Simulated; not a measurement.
# Pt2Sc2Tl4, HSE06: a self-consistent calculation at fixed positions

Program: an electronic-structure code (development build), plane waves with its own PAW datasets. The cell is a known structure type with other elements put in, at an estimated volume. It was generated, and needn't be a real material.

## Input

Lengths are in Å, energies in eV and positions fractional. Keys for the starting density, mixing and convergence are left out.

```yaml
crystal:
  lattice:
    - [1.950713, 3.378733, 0.0]
    - [-1.950713, 3.378733, 0.0]
    - [0.0, 0.0, 14.872785]
  atoms:
    - { symbol: Pt, position: [0.3333, 0.3334, 0.25] }
    - { symbol: Pt, position: [0.6666, 0.6667, 0.75] }
    - { symbol: Sc, position: [0.0, 0.0, 0.0] }
    - { symbol: Sc, position: [0.0, 0.0, 0.5] }
    - { symbol: Tl, position: [0.3333, 0.3334, 0.0808] }
    - { symbol: Tl, position: [0.6666, 0.6667, 0.5808] }
    - { symbol: Tl, position: [0.3333, 0.3334, 0.4192] }
    - { symbol: Tl, position: [0.6667, 0.6667, 0.9192] }
kpoints:
  mp_grid: { grid: [3, 3, 1], shift: [0, 0, 0] }
magnetization:
  spin_polarized: false
scf:
  occupations: { method: gaussian, width: 0.0191 }
hamiltonian:
  pseudopotentials: { kind: paw }
  xc: hse06
basis:
  ecutwfc: 420
```

## Result

The hybrid ran on the mesh above. Its free energy and density were then corrected to a 5×5×2 mesh, by adding the change that a PBE run showed between the two meshes.

- Free energy: -75100.8345 eV per cell, -9387.6043 eV per atom (its zero depends on the PAW datasets)
- Valence electrons: 110
- k-points at the start of the run: 5
- Spin: not polarised

Electrons near each atom are the smooth valence density's integral over a sphere (radii in Å: Pt 1.40, Sc 1.40, Tl 1.40). The spheres may overlap, only waves up to 11 Å⁻¹ are summed, and the values aren't ionic charges.

| Atom | Electrons |
|---|---|
| Pt 1 | 16.86 |
| Pt 2 | 16.86 |
| Sc 3 | 10.16 |
| Sc 4 | 10.16 |
| Tl 5 | 11.70 |
| Tl 6 | 11.70 |
| Tl 7 | 11.70 |
| Tl 8 | 11.70 |

Long-wave Fourier components of the smooth valence density, as its integral over the cell times exp(-iG·r), in electrons:

| h k l | d, Å | Re | Im |
|---|---|---|---|
| 0 0 2 | 7.436 | 10.7 | 0.00 |
| 0 0 4 | 3.718 | 26.2 | 0.00 |
| 1 0 0 | 3.379 | -13.8 | -0.01 |
| 0 1 0 | 3.379 | -13.8 | 0.01 |
| 1 1 0 | 3.379 | -13.8 | 0.00 |
| 1 0 1 | 3.295 | -33.1 | -0.01 |
| 1 0 -1 | 3.295 | 33.1 | 0.01 |
| 0 1 1 | 3.295 | -33.1 | 0.01 |
| 0 1 -1 | 3.295 | 33.1 | -0.01 |
| 1 1 1 | 3.295 | 33.1 | 0.00 |
| 1 1 -1 | 3.295 | -33.1 | 0.00 |
| 1 0 2 | 3.076 | 16.4 | 0.01 |
| 1 0 -2 | 3.076 | 16.4 | 0.00 |
| 0 1 2 | 3.076 | 16.4 | 0.00 |

This state isn't known to be the ground state.
